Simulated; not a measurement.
# Bi2V2O8, RPBE: a self-consistent calculation at fixed positions

Program: an electronic-structure code (development build), plane waves with its own PAW datasets. The cell matches entry 9011741 of the Crystallography Open Database, at 1.040 times its volume per atom.

## Input

Lengths are in Å, energies in eV and positions fractional. Keys for the starting density, mixing and convergence are left out.

```yaml
crystal:
  lattice:
    - [-3.69913398, 3.69913398, 3.33494429]
    - [3.69913398, -3.69913398, 3.33494429]
    - [3.69913398, 3.69913398, -3.33494429]
  atoms:
    - { symbol: Bi, position: [0.875, 0.125, 0.75] }
    - { symbol: Bi, position: [0.125, 0.875, 0.25] }
    - { symbol: V, position: [0.625, 0.375, 0.25] }
    - { symbol: V, position: [0.375, 0.625, 0.75] }
    - { symbol: O, position: [0.28, 0.208, 0.072] }
    - { symbol: O, position: [0.208, 0.636, 0.928] }
    - { symbol: O, position: [0.636, 0.208, 0.428] }
    - { symbol: O, position: [0.208, 0.28, 0.572] }
    - { symbol: O, position: [0.72, 0.792, 0.928] }
    - { symbol: O, position: [0.792, 0.72, 0.428] }
    - { symbol: O, position: [0.364, 0.792, 0.572] }
    - { symbol: O, position: [0.792, 0.364, 0.072] }
kpoints:
  mp_grid: { grid: [4, 4, 4], shift: [0.5, 0.5, 0.5] }
magnetization:
  spin_polarized: false
scf:
  occupations: { method: fermi_dirac, width: 0.0182 }
  lower_state_search: "off"
hamiltonian:
  pseudopotentials: { kind: paw }
  xc: rpbe
basis:
  ecutwfc: 420
```

## Result

- Free energy: -35215.6436 eV per cell, -2934.6370 eV per atom (its zero depends on the PAW datasets)
- Energy extrapolated to zero smearing: -35215.6436 eV per cell
- Valence electrons: 104
- k-points at the start of the run: 11
- Spin: not polarised

Electrons near each atom are the smooth valence density's integral over a sphere (radii in Å: Bi 1.40, V 1.40, O 0.95). The spheres may overlap, only waves up to 11 Å⁻¹ are summed, and the values aren't ionic charges.

| Atom | Electrons |
|---|---|
| Bi 1 | 12.41 |
| Bi 2 | 12.41 |
| V 3 | 14.61 |
| V 4 | 14.61 |
| O 5 | 5.69 |
| O 6 | 5.69 |
| O 7 | 5.69 |
| O 8 | 5.69 |
| O 9 | 5.69 |
| O 10 | 5.69 |
| O 11 | 5.69 |
| O 12 | 5.69 |

Long-wave Fourier components of the smooth valence density, as its integral over the cell times exp(-iG·r), in electrons:

| h k l | d, Å | Re | Im |
|---|---|---|---|
| 0 1 0 | 4.954 | -2.60 | 0.00 |
| 0 1 -1 | 4.954 | 2.60 | 0.00 |
| 1 0 0 | 4.954 | -2.60 | 0.00 |
| 1 0 -1 | 4.954 | -2.60 | 0.00 |
| 1 -1 -1 | 3.699 | 44.8 | 0.00 |
| 1 -1 1 | 3.699 | -44.8 | 0.00 |
| 0 1 1 | 2.964 | -10.9 | 0.00 |
| 0 1 -2 | 2.964 | 10.9 | 0.00 |
| 1 0 1 | 2.964 | 10.9 | 0.00 |
| 1 0 -2 | 2.964 | 10.9 | 0.00 |
| 1 -2 0 | 2.964 | 10.9 | 0.00 |
| 1 -2 1 | 2.964 | 10.9 | 0.00 |
| 2 -1 0 | 2.964 | 10.9 | 0.00 |
| 2 -1 -1 | 2.964 | -10.9 | 0.00 |

This state isn't known to be the ground state.
